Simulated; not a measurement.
# Mn2Ti2O6, PBE: a self-consistent calculation at fixed positions

Program: an electronic-structure code (development build), plane waves with its own PAW datasets. The cell matches entry 9005866 of the Crystallography Open Database, at 1.043 times its volume per atom.

## Input

Lengths are in Å, energies in eV and positions fractional. Keys for the starting density, mixing and convergence are left out.

```yaml
crystal:
  lattice:
    - [2.639054, 4.570974, 0.0]
    - [-2.639054, 4.570974, 0.0]
    - [-2.639054, 1.523654, 4.630812]
  atoms:
    - { symbol: Mn, position: [0.27616, 0.44768, 0.82848] }
    - { symbol: Mn, position: [0.77616, 0.44768, 0.32848] }
    - { symbol: Ti, position: [0.0, 0.0, 0.0] }
    - { symbol: Ti, position: [0.5, 0.0, 0.5] }
    - { symbol: O, position: [0.1235, 0.1558, 0.1902] }
    - { symbol: O, position: [0.7207, 0.9333, 0.1902] }
    - { symbol: O, position: [0.346, 0.5305, 0.1902] }
    - { symbol: O, position: [0.2207, 0.1558, 0.6902] }
    - { symbol: O, position: [0.846, 0.9333, 0.6902] }
    - { symbol: O, position: [0.6235, 0.5305, 0.6902] }
kpoints:
  mp_grid: { grid: [4, 5, 4], shift: [0.0, 0.0, 0.5] }
magnetization:
  spin_polarized: false
scf:
  occupations: { method: fermi_dirac }
  lower_state_search: "off"
hamiltonian:
  pseudopotentials: { kind: paw }
  xc: pbe
basis:
  ecutwfc: 420
```

## Result

- Free energy: -16205.3772 eV per cell, -1620.5377 eV per atom (its zero depends on the PAW datasets)
- Energy extrapolated to zero smearing: -16205.1602 eV per cell
- Valence electrons: 90
- k-points at the start of the run: 40
- Spin: not polarised

Electrons near each atom are the smooth valence density's integral over a sphere (radii in Å: Mn 1.40, Ti 1.40, O 0.95). The spheres may overlap, only waves up to 11 Å⁻¹ are summed, and the values aren't ionic charges.

| Atom | Electrons |
|---|---|
| Mn 1 | 14.17 |
| Mn 2 | 14.17 |
| Ti 3 | 11.78 |
| Ti 4 | 11.78 |
| O 5 | 5.67 |
| O 6 | 5.67 |
| O 7 | 5.67 |
| O 8 | 5.67 |
| O 9 | 5.67 |
| O 10 | 5.67 |

Long-wave Fourier components of the smooth valence density, as its integral over the cell times exp(-iG·r), in electrons:

| h k l | d, Å | Re | Im |
|---|---|---|---|
| 1 0 -1 | 3.818 | -0.30 | -9.84 |
| 1 1 1 | 3.818 | -0.30 | 9.84 |
| 0 1 0 | 3.818 | -0.30 | -9.84 |
| 0 1 2 | 2.765 | 24.6 | -13.4 |
| 1 0 1 | 2.765 | 24.6 | -13.4 |
| 1 1 -1 | 2.765 | 24.6 | 13.4 |
| 1 -1 -1 | 2.639 | 20.9 | 0.00 |
| 2 1 0 | 2.639 | 20.9 | 0.00 |
| 1 2 1 | 2.639 | 20.9 | 0.00 |
| 0 0 2 | 2.315 | -13.9 | -0.42 |
| 1 -1 -2 | 2.293 | -15.0 | 5.92 |
| 2 1 -1 | 2.293 | 15.0 | -5.92 |
| 1 2 0 | 2.293 | -15.0 | 5.92 |
| 1 2 2 | 2.293 | 15.0 | 5.92 |

This state isn't known to be the ground state.
